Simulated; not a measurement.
# Re4Te3AuS4, PBE: a self-consistent calculation at fixed positions

Program: an electronic-structure code (development build), plane waves with its own PAW datasets. The cell is a crystal's, with a point defect. It was generated, and needn't be a real material.

## Input

Lengths are in Å, energies in eV and positions fractional. Keys for the starting density, mixing and convergence are left out.

```yaml
crystal:
  lattice:
    - [-0.150698, 5.144937, 4.936437]
    - [4.552167, -0.008966, 4.794704]
    - [4.669309, 5.120346, -0.126107]
  atoms:
    - { symbol: Re, position: [0.409554, 0.421037, 0.39989] }
    - { symbol: Re, position: [0.792289, 0.393349, 0.403464] }
    - { symbol: Re, position: [0.393775, 0.425256, 0.775947] }
    - { symbol: Re, position: [0.401111, 0.778697, 0.393764] }
    - { symbol: Te, position: [0.133088, 0.115861, 0.1157] }
    - { symbol: Te, position: [0.635833, 0.121009, 0.140745] }
    - { symbol: Te, position: [0.140924, 0.118967, 0.61567] }
    - { symbol: Au, position: [0.125951, 0.608231, 0.128616] }
    - { symbol: S, position: [0.616872, 0.635662, 0.650047] }
    - { symbol: S, position: [0.08783, 0.654495, 0.63479] }
    - { symbol: S, position: [0.628192, 0.64294, 0.108774] }
    - { symbol: S, position: [0.627953, 0.097085, 0.636424] }
kpoints:
  mp_grid: { grid: [3, 3, 3], shift: [0.0, 0.5, 0.5] }
magnetization:
  spin_polarized: false
scf:
  occupations: { method: fermi_dirac }
  lower_state_search: "off"
hamiltonian:
  pseudopotentials: { kind: paw }
  xc: pbe
basis:
  ecutwfc: 420
```

## Result

- Free energy: -81168.9672 eV per cell, -6764.0806 eV per atom (its zero depends on the PAW datasets)
- Energy extrapolated to zero smearing: -81168.9080 eV per cell
- Valence electrons: 151
- k-points at the start of the run: 14
- Spin: not polarised

Electrons near each atom are the smooth valence density's integral over a sphere (radii in Å: Re 1.40, Te 1.40, Au 1.40, S 1.32). The spheres may overlap, only waves up to 11 Å⁻¹ are summed, and the values aren't ionic charges.

| Atom | Electrons |
|---|---|
| Re 1 | 14.41 |
| Re 2 | 14.03 |
| Re 3 | 14.21 |
| Re 4 | 14.58 |
| Te 5 | 14.17 |
| Te 6 | 14.16 |
| Te 7 | 14.19 |
| Au 8 | 17.86 |
| S 9 | 5.64 |
| S 10 | 5.65 |
| S 11 | 5.99 |
| S 12 | 5.64 |

Long-wave Fourier components of the smooth valence density, as its integral over the cell times exp(-iG·r), in electrons:

| h k l | d, Å | Re | Im |
|---|---|---|---|
| 1 0 0 | 5.793 | -13.1 | -24.3 |
| 0 0 1 | 5.755 | -13.6 | -24.3 |
| 0 1 0 | 5.562 | -17.4 | -15.6 |
| 1 1 1 | 5.548 | -14.2 | 19.2 |
| 1 0 1 | 5.137 | 17.9 | -2.23 |
| 1 1 0 | 4.923 | 17.1 | 2.35 |
| 0 1 1 | 4.681 | 12.9 | 3.40 |
| 2 1 1 | 3.559 | 8.91 | 4.80 |
| 0 1 -1 | 3.549 | 3.90 | 0.34 |
| 1 0 -1 | 3.490 | 7.59 | -0.04 |
| 1 -1 0 | 3.471 | 2.07 | 3.39 |
| 1 1 2 | 3.448 | 8.36 | -0.55 |
| 1 2 1 | 3.301 | 5.22 | -5.46 |
| 2 0 1 | 3.083 | -7.93 | -22.4 |

This state isn't known to be the ground state.
